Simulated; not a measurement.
# Cs2CdCl4, PBEsol: a self-consistent calculation at fixed positions

Program: an electronic-structure code (development build), plane waves with its own PAW datasets. The cell is a slab in vacuum. It was generated, and needn't be a real material.

## Input

Lengths are in Å, energies in eV and positions fractional. Keys for the starting density, mixing and convergence are left out.

```yaml
crystal:
  lattice:
    - [5.113082, 0.0, 0.0]
    - [2.556252, -8.59378, 0.0]
    - [0.0, 0.0, 18.68077388]
  atoms:
    - { symbol: Cs, position: [0.261931, 0.447286, 0.61767799] }
    - { symbol: Cs, position: [0.634738, 0.744924, 0.41339608] }
    - { symbol: Cd, position: [0.973419, 0.108275, 0.5113963] }
    - { symbol: Cl, position: [0.075343, 0.838964, 0.54876213] }
    - { symbol: Cl, position: [0.808793, 0.372788, 0.47608992] }
    - { symbol: Cl, position: [0.454333, 0.110058, 0.51111118] }
    - { symbol: Cl, position: [0.958336, 0.014092, 0.38232201] }
kpoints:
  mp_grid: { grid: [4, 2, 1], shift: [0.0, 0.5, 0.0] }
magnetization:
  spin_polarized: false
scf:
  occupations: { method: fermi_dirac }
hamiltonian:
  pseudopotentials: { kind: paw }
  xc: pbesol
basis:
  ecutwfc: 420
efield:
  axis: 3
  dipole_correction: true
```

## Result

- Free energy: -23608.1594 eV per cell, -3372.5942 eV per atom (its zero depends on the PAW datasets)
- Energy extrapolated to zero smearing: -23608.1593 eV per cell
- Valence electrons: 66
- k-points at the start of the run: 4
- Spin: not polarised

Electrons near each atom are the smooth valence density's integral over a sphere (radii in Å: Cs 1.40, Cd 1.40, Cl 1.28). The spheres may overlap, only waves up to 11 Å⁻¹ are summed, and the values aren't ionic charges.

| Atom | Electrons |
|---|---|
| Cs 1 | 6.66 |
| Cs 2 | 6.68 |
| Cd 3 | 18.82 |
| Cl 4 | 6.21 |
| Cl 5 | 6.21 |
| Cl 6 | 6.22 |
| Cl 7 | 6.19 |

Long-wave Fourier components of the smooth valence density, as its integral over the cell times exp(-iG·r), in electrons:

| h k l | d, Å | Re | Im |
|---|---|---|---|
| 0 0 1 | 18.681 | -59.1 | -0.56 |
| 0 0 2 | 9.340 | 42.2 | 0.32 |
| 0 1 0 | 8.594 | 18.0 | -10.6 |
| 0 1 1 | 7.807 | -14.1 | 5.20 |
| 0 1 -1 | 7.807 | -21.3 | 16.7 |
| 0 1 2 | 6.324 | 11.5 | -5.64 |
| 0 1 -2 | 6.324 | 22.0 | -18.4 |
| 0 0 3 | 6.227 | -24.5 | 1.19 |
| 0 1 3 | 5.042 | -10.7 | 12.7 |
| 0 1 -3 | 5.042 | -19.5 | 14.4 |
| 1 0 0 | 4.901 | 19.4 | 3.83 |
| 1 1 0 | 4.901 | 16.5 | -5.65 |
| 1 0 1 | 4.740 | -9.88 | -4.35 |
| 1 0 -1 | 4.740 | -26.4 | -4.35 |

This state isn't known to be the ground state.
